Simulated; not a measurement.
# Os2As4, BLYP: a self-consistent calculation at fixed positions

Program: an electronic-structure code (development build), plane waves with its own PAW datasets. The cell is strained, with displaced atoms. It was generated, and needn't be a real material.

## Input

Lengths are in Å, energies in eV and positions fractional. Keys for the starting density, mixing and convergence are left out.

```yaml
crystal:
  lattice:
    - [5.433346, -0.051215, 0.056822]
    - [-0.058497, 6.155442, -0.021304]
    - [0.031471, -0.010331, 3.01629]
  atoms:
    - { symbol: Os, position: [0.988473, 0.989219, 0.984834] }
    - { symbol: Os, position: [0.486738, 0.517566, 0.501467] }
    - { symbol: As, position: [0.159237, 0.38416, 0.017177] }
    - { symbol: As, position: [0.818328, 0.652577, 0.00091] }
    - { symbol: As, position: [0.723302, 0.155144, 0.482083] }
    - { symbol: As, position: [0.361512, 0.844025, 0.439902] }
kpoints:
  mp_grid: { grid: [4, 3, 6], shift: [0.0, 0.0, 0.0] }
magnetization:
  spin_polarized: false
scf:
  occupations: { method: fermi_dirac }
  lower_state_search: "off"
hamiltonian:
  pseudopotentials: { kind: paw }
  xc: blyp
basis:
  ecutwfc: 420
```

## Result

- Free energy: -42284.2733 eV per cell, -7047.3789 eV per atom (its zero depends on the PAW datasets)
- Energy extrapolated to zero smearing: -42284.2660 eV per cell
- Valence electrons: 92
- k-points at the start of the run: 38
- Spin: not polarised

Electrons near each atom are the smooth valence density's integral over a sphere (radii in Å: Os 1.40, As 1.40). The spheres may overlap, only waves up to 11 Å⁻¹ are summed, and the values aren't ionic charges.

| Atom | Electrons |
|---|---|
| Os 1 | 15.29 |
| Os 2 | 15.39 |
| As 3 | 14.38 |
| As 4 | 14.61 |
| As 5 | 14.52 |
| As 6 | 14.55 |

Long-wave Fourier components of the smooth valence density, as the integral over the cell of the density times exp(-iG·r), in electrons:

| h k l | d, Å | Re | Im |
|---|---|---|---|
| 0 1 0 | 6.154 | -2.60 | 4.56 |
| 1 0 0 | 5.432 | 1.87 | 3.61 |
| 1 -1 0 | 4.111 | 8.45 | 10.0 |
| 1 1 0 | 4.035 | 11.8 | -0.77 |
| 0 2 0 | 3.077 | 8.43 | -0.37 |
| 0 0 1 | 3.016 | 0.65 | -5.05 |
| 2 0 0 | 2.716 | -4.44 | 7.37 |
| 0 1 -1 | 2.715 | -7.47 | 2.58 |
| 0 1 1 | 2.701 | -4.89 | 0.51 |
| 1 -2 0 | 2.699 | -28.4 | -4.66 |
| 1 0 1 | 2.660 | 29.5 | 1.98 |
| 1 2 0 | 2.656 | 32.4 | -4.32 |
| 1 0 -1 | 2.614 | 33.8 | -2.98 |
| 2 -1 0 | 2.502 | 21.2 | 0.58 |

This state isn't known to be the ground state.
